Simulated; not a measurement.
# Bi2Cu2F6, PBEsol: a self-consistent calculation at fixed positions

Program: an electronic-structure code (development build), plane waves with its own PAW datasets. The cell is a known structure type with other elements put in, at an estimated volume. It was generated, and needn't be a real material.

## Input

Lengths are in Å, energies in eV and positions fractional. Keys for the starting density, mixing and convergence are left out.

```yaml
crystal:
  lattice:
    - [5.80999304, 0.0, 0.0]
    - [-2.90499602, 5.03161073, 0.0]
    - [-2.90499602, 1.67720391, 4.81963434]
  atoms:
    - { symbol: Bi, position: [0.0, 0.0, 0.0] }
    - { symbol: Bi, position: [0.5, 0.5, 0.5] }
    - { symbol: Cu, position: [0.22288, 0.77712, 0.66864] }
    - { symbol: Cu, position: [0.72288, 0.27712, 0.16864] }
    - { symbol: F, position: [0.40564, 0.06156, 0.86632] }
    - { symbol: F, position: [0.93844, 0.47776, 0.86632] }
    - { symbol: F, position: [0.52224, 0.59436, 0.86632] }
    - { symbol: F, position: [0.43844, 0.09436, 0.36632] }
    - { symbol: F, position: [0.02224, 0.56156, 0.36632] }
    - { symbol: F, position: [0.90564, 0.97776, 0.36632] }
kpoints:
  mp_grid: { grid: [4, 4, 4], shift: [0.0, 0.0, 0.5] }
magnetization:
  spin_polarized: false
scf:
  occupations: { method: fermi_dirac }
  lower_state_search: "off"
hamiltonian:
  pseudopotentials: { kind: paw }
  xc: pbesol
basis:
  ecutwfc: 420
```

## Result

- Free energy: -42459.8699 eV per cell, -4245.9870 eV per atom (its zero depends on the PAW datasets)
- Energy extrapolated to zero smearing: -42459.7622 eV per cell
- Valence electrons: 110
- k-points at the start of the run: 10
- Spin: not polarised

Electrons near each atom are the smooth valence density's integral over a sphere (radii in Å: Bi 1.40, Cu 1.40, F 0.96). The spheres may overlap, only waves up to 11 Å⁻¹ are summed, and the values aren't ionic charges.

| Atom | Electrons |
|---|---|
| Bi 1 | 12.52 |
| Bi 2 | 12.52 |
| Cu 3 | 18.62 |
| Cu 4 | 18.62 |
| F 5 | 6.67 |
| F 6 | 6.67 |
| F 7 | 6.67 |
| F 8 | 6.67 |
| F 9 | 6.67 |
| F 10 | 6.67 |

Long-wave Fourier components of the smooth valence density, as its integral over the cell times exp(-iG·r), in electrons:

| h k l | d, Å | Re | Im |
|---|---|---|---|
| 0 1 1 | 4.130 | -18.1 | -18.7 |
| 1 0 -1 | 4.130 | -18.1 | 18.7 |
| 1 -1 0 | 4.130 | -18.1 | -18.7 |
| 0 1 -1 | 2.936 | 31.7 | -10.8 |
| 1 0 1 | 2.936 | 31.7 | 10.8 |
| 1 -1 -2 | 2.936 | 31.7 | -10.8 |
| 1 1 0 | 2.905 | 32.1 | 0.00 |
| 2 -1 -1 | 2.905 | 32.1 | 0.00 |
| 1 -2 -1 | 2.905 | 32.1 | 0.00 |
| 1 1 1 | 2.488 | 9.92 | -8.87 |
| 1 1 -1 | 2.488 | -9.92 | -8.87 |
| 1 -2 0 | 2.488 | 9.92 | -8.87 |
| 1 -2 -2 | 2.488 | -9.92 | -8.87 |
| 2 -1 0 | 2.488 | -9.92 | 8.87 |

This state isn't known to be the ground state.
